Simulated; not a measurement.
# NiSi3P4Se4SnCdCu2, PBE: a self-consistent calculation at fixed positions

Program: an electronic-structure code (development build), plane waves with its own PAW datasets. The cell is a stack of two films. It was generated, and needn't be a real material.

## Input

Lengths are in Å, energies in eV and positions fractional. Keys for the starting density, mixing and convergence are left out.

```yaml
crystal:
  lattice:
    - [5.446607, 0.053735, -0.025459]
    - [2.782873, 5.904891, 0.004936]
    - [-0.048832, 0.030566, 10.343037]
  atoms:
    - { symbol: Ni, position: [0.555824, 0.241186, 0.343987] }
    - { symbol: Si, position: [0.183592, 0.043735, 0.148273] }
    - { symbol: P, position: [0.788777, 0.347007, 0.173996] }
    - { symbol: P, position: [0.487643, 0.965448, 0.291153] }
    - { symbol: P, position: [0.197189, 0.505038, 0.352226] }
    - { symbol: P, position: [0.04428, 0.75254, 0.052753] }
    - { symbol: Si, position: [0.461506, 0.445885, 0.992282] }
    - { symbol: Si, position: [0.876061, 0.661959, 0.230208] }
    - { symbol: Se, position: [0.275054, 0.103092, 0.756404] }
    - { symbol: Se, position: [0.926641, 0.734212, 0.868216] }
    - { symbol: Se, position: [0.850319, 0.903247, 0.473842] }
    - { symbol: Se, position: [0.526069, 0.546035, 0.597] }
    - { symbol: Sn, position: [0.32601, 0.455183, 0.811722] }
    - { symbol: Cd, position: [0.944658, 0.174905, 0.526448] }
    - { symbol: Cu, position: [0.014416, 0.033967, 0.944339] }
    - { symbol: Cu, position: [0.591827, 0.822288, 0.646518] }
kpoints:
  mp_grid: { grid: [4, 3, 2], shift: [0.0, 0.0, 0.0] }
magnetization:
  spin_polarized: false
scf:
  occupations: { method: gaussian, width: 0.2137 }
  lower_state_search: "off"
hamiltonian:
  pseudopotentials: { kind: paw }
  xc: pbe
basis:
  ecutwfc: 420
```

## Result

- Free energy: -60164.6717 eV per cell, -3760.2920 eV per atom (its zero depends on the PAW datasets)
- Energy extrapolated to zero smearing: -60164.6149 eV per cell
- Valence electrons: 186
- k-points at the start of the run: 14
- Spin: not polarised

Electrons near each atom are the smooth valence density's integral over a sphere (radii in Å: Ni 1.38, Si 1.40, P 1.39, Se 1.40, Sn 1.40, Cd 1.40, Cu 1.40). The spheres may overlap, only waves up to 11 Å⁻¹ are summed, and the values aren't ionic charges.

| Atom | Electrons |
|---|---|
| Ni 1 | 18.27 |
| Si 2 | 3.63 |
| P 3 | 4.60 |
| P 4 | 5.04 |
| P 5 | 5.02 |
| P 6 | 5.41 |
| Si 7 | 3.92 |
| Si 8 | 3.90 |
| Se 9 | 15.22 |
| Se 10 | 15.66 |
| Se 11 | 15.48 |
| Se 12 | 15.32 |
| Sn 13 | 12.98 |
| Cd 14 | 19.05 |
| Cu 15 | 18.87 |
| Cu 16 | 19.05 |

Long-wave Fourier components of the smooth valence density, as its integral over the cell times exp(-iG·r), in electrons:

| h k l | d, Å | Re | Im |
|---|---|---|---|
| 0 0 1 | 10.343 | -25.7 | 35.0 |
| 0 1 0 | 5.877 | 26.7 | -3.50 |
| 0 0 2 | 5.171 | 9.50 | 15.4 |
| 0 1 1 | 5.123 | -23.4 | 12.0 |
| 0 1 -1 | 5.096 | 18.1 | 5.31 |
| 1 1 0 | 4.979 | 15.3 | 13.0 |
| 1 0 0 | 4.904 | 4.92 | 12.6 |
| 1 1 -1 | 4.497 | -19.2 | 16.4 |
| 1 1 1 | 4.476 | 18.5 | -4.06 |
| 1 0 -1 | 4.450 | 13.5 | -27.9 |
| 1 0 1 | 4.412 | 42.2 | -25.9 |
| 0 1 2 | 3.894 | 33.0 | 11.1 |
| 0 1 -2 | 3.871 | 0.89 | -4.00 |
| 1 1 -2 | 3.598 | 89.4 | -5.68 |

This state isn't known to be the ground state.
